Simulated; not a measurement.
# Ni4O8H4, a composed functional: a self-consistent calculation at fixed positions

Program: an electronic-structure code (development build), plane waves with its own PAW datasets. The cell is a known structure type with other elements put in, at an estimated volume. It was generated, and needn't be a real material.

## Input

Lengths are in Å, energies in eV and positions fractional. Keys for the starting density, mixing and convergence are left out.

```yaml
crystal:
  lattice:
    - [9.13804004, 0.0, 0.0]
    - [0.0, 2.77562275, 0.0]
    - [0.0, 0.0, 4.22179572]
  atoms:
    - { symbol: Ni, position: [0.3556, 0.25, 0.55083] }
    - { symbol: Ni, position: [0.1444, 0.75, 0.05083] }
    - { symbol: Ni, position: [0.8556, 0.25, 0.94917] }
    - { symbol: Ni, position: [0.6444, 0.75, 0.44917] }
    - { symbol: O, position: [0.1927, 0.25, 0.3001] }
    - { symbol: O, position: [0.3073, 0.75, 0.8001] }
    - { symbol: O, position: [0.6927, 0.25, 0.1999] }
    - { symbol: O, position: [0.8073, 0.75, 0.6999] }
    - { symbol: O, position: [0.4437, 0.75, 0.3056] }
    - { symbol: O, position: [0.0563, 0.25, 0.8056] }
    - { symbol: O, position: [0.9437, 0.75, 0.1944] }
    - { symbol: O, position: [0.5563, 0.25, 0.6944] }
    - { symbol: H, position: [0.423767, 0.75, 0.09535] }
    - { symbol: H, position: [0.076233, 0.25, 0.59535] }
    - { symbol: H, position: [0.923767, 0.75, 0.40465] }
    - { symbol: H, position: [0.576233, 0.25, 0.90465] }
kpoints:
  mp_grid: { grid: [2, 6, 4], shift: [0.5, 0.5, 0.5] }
magnetization:
  spin_polarized: false
scf:
  occupations: { method: fermi_dirac, width: 0.1185 }
  lower_state_search: "off"
hamiltonian:
  pseudopotentials: { kind: paw }
  xc: { exchange: r2scan, correlation: pbesol }
basis:
  ecutwfc: 500
```

## Result

- Free energy: -28016.4076 eV per cell, -1751.0255 eV per atom (its zero depends on the PAW datasets)
- Energy extrapolated to zero smearing: -28016.2229 eV per cell
- Valence electrons: 124
- k-points at the start of the run: 6
- Spin: not polarised

Electrons near each atom are the smooth valence density's integral over a sphere (radii in Å: Ni 1.38, O 0.95, H 0.66). The spheres may overlap, only waves up to 11 Å⁻¹ are summed, and the values aren't ionic charges.

| Atom | Electrons |
|---|---|
| Ni 1 | 19.35 |
| Ni 2 | 19.35 |
| Ni 3 | 19.35 |
| Ni 4 | 19.35 |
| O 5 | 5.86 |
| O 6 | 5.86 |
| O 7 | 5.86 |
| O 8 | 5.86 |
| O 9 | 6.05 |
| O 10 | 6.05 |
| O 11 | 6.05 |
| O 12 | 6.05 |
| H 13 | 1.26 |
| H 14 | 1.26 |
| H 15 | 1.26 |
| H 16 | 1.26 |

Long-wave Fourier components of the smooth valence density, as its integral over the cell times exp(-iG·r), in electrons:

| h k l | d, Å | Re | Im |
|---|---|---|---|
| 2 0 0 | 4.569 | -13.3 | 0.00 |
| 1 0 1 | 3.833 | 37.0 | 0.00 |
| 1 0 -1 | 3.833 | 37.0 | 0.00 |
| 2 0 1 | 3.101 | -15.9 | 0.00 |
| 2 0 -1 | 3.101 | 15.9 | 0.00 |
| 3 0 1 | 2.470 | -35.3 | 0.00 |
| 3 0 -1 | 2.470 | -35.3 | 0.00 |
| 2 1 0 | 2.372 | 25.1 | 0.00 |
| 2 -1 0 | 2.372 | -25.1 | 0.00 |
| 0 1 1 | 2.319 | 15.5 | 0.00 |
| 0 1 -1 | 2.319 | -15.5 | 0.00 |
| 4 0 0 | 2.284 | -37.2 | 0.00 |
| 1 1 1 | 2.248 | 37.2 | 0.00 |
| 1 1 -1 | 2.248 | 37.2 | 0.00 |

This state isn't known to be the ground state.
